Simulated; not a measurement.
# SmBa2SbO6, PBE: a self-consistent calculation at fixed positions

Program: an electronic-structure code (development build), plane waves with its own PAW datasets. The cell is strained, with displaced atoms. It was generated, and needn't be a real material.

## Input

Lengths are in Å, energies in eV and positions fractional. Keys for the starting density, mixing and convergence are left out.

```yaml
crystal:
  lattice:
    - [-0.017674, 4.146235, 4.120657]
    - [4.161987, -0.013936, 4.11692]
    - [4.226802, 4.207312, -0.07875]
  atoms:
    - { symbol: Sm, position: [0.508445, 0.50154, 0.494517] }
    - { symbol: Ba, position: [0.253519, 0.24519, 0.249878] }
    - { symbol: Ba, position: [0.74944, 0.742914, 0.752339] }
    - { symbol: Sb, position: [0.014718, 0.99059, 3.0e-06] }
    - { symbol: O, position: [0.764604, 0.239997, 0.232854] }
    - { symbol: O, position: [0.230997, 0.763184, 0.243938] }
    - { symbol: O, position: [0.225678, 0.760904, 0.785649] }
    - { symbol: O, position: [0.768213, 0.218095, 0.768415] }
    - { symbol: O, position: [0.237794, 0.23094, 0.760049] }
    - { symbol: O, position: [0.768913, 0.765716, 0.232038] }
kpoints:
  mp_grid: { grid: [4, 4, 4], shift: [0.5, 0.5, 0.5] }
magnetization:
  spin_polarized: false
scf:
  occupations: { method: fermi_dirac }
  lower_state_search: "off"
hamiltonian:
  pseudopotentials: { kind: paw }
  xc: pbe
basis:
  ecutwfc: 420
```

## Result

- Free energy: -30038.2750 eV per cell, -3003.8275 eV per atom (its zero depends on the PAW datasets)
- Energy extrapolated to zero smearing: -30037.8548 eV per cell
- Valence electrons: 87
- k-points at the start of the run: 32
- Spin: not polarised

Electrons near each atom are the smooth valence density's integral over a sphere (radii in Å: Sm 1.40, Ba 1.40, Sb 1.40, O 0.95). The spheres may overlap, only waves up to 11 Å⁻¹ are summed, and the values aren't ionic charges.

| Atom | Electrons |
|---|---|
| Sm 1 | 14.06 |
| Ba 2 | 7.38 |
| Ba 3 | 7.38 |
| Sb 4 | 14.36 |
| O 5 | 5.72 |
| O 6 | 5.77 |
| O 7 | 5.79 |
| O 8 | 5.73 |
| O 9 | 5.76 |
| O 10 | 5.76 |

Long-wave Fourier components of the smooth valence density, as its integral over the cell times exp(-iG·r), in electrons:

| h k l | d, Å | Re | Im |
|---|---|---|---|
| 0 0 1 | 4.907 | 3.19 | -0.52 |
| 1 0 0 | 4.813 | 2.96 | -0.37 |
| 0 1 0 | 4.807 | 2.81 | 0.87 |
| 1 1 1 | 4.785 | 2.68 | -0.02 |
| 0 1 1 | 4.202 | 21.9 | 1.80 |
| 1 0 1 | 4.183 | 21.8 | -0.90 |
| 1 1 0 | 4.157 | 21.8 | -0.32 |
| 1 0 -1 | 2.985 | 15.5 | -1.57 |
| 1 1 2 | 2.981 | 15.4 | 1.14 |
| 0 1 -1 | 2.975 | 15.3 | 0.19 |
| 1 -1 0 | 2.949 | 15.1 | -2.07 |
| 1 2 1 | 2.927 | 14.9 | 1.08 |
| 2 1 1 | 2.923 | 14.8 | -1.86 |
| 0 1 2 | 2.556 | -2.19 | 0.40 |

This state isn't known to be the ground state.
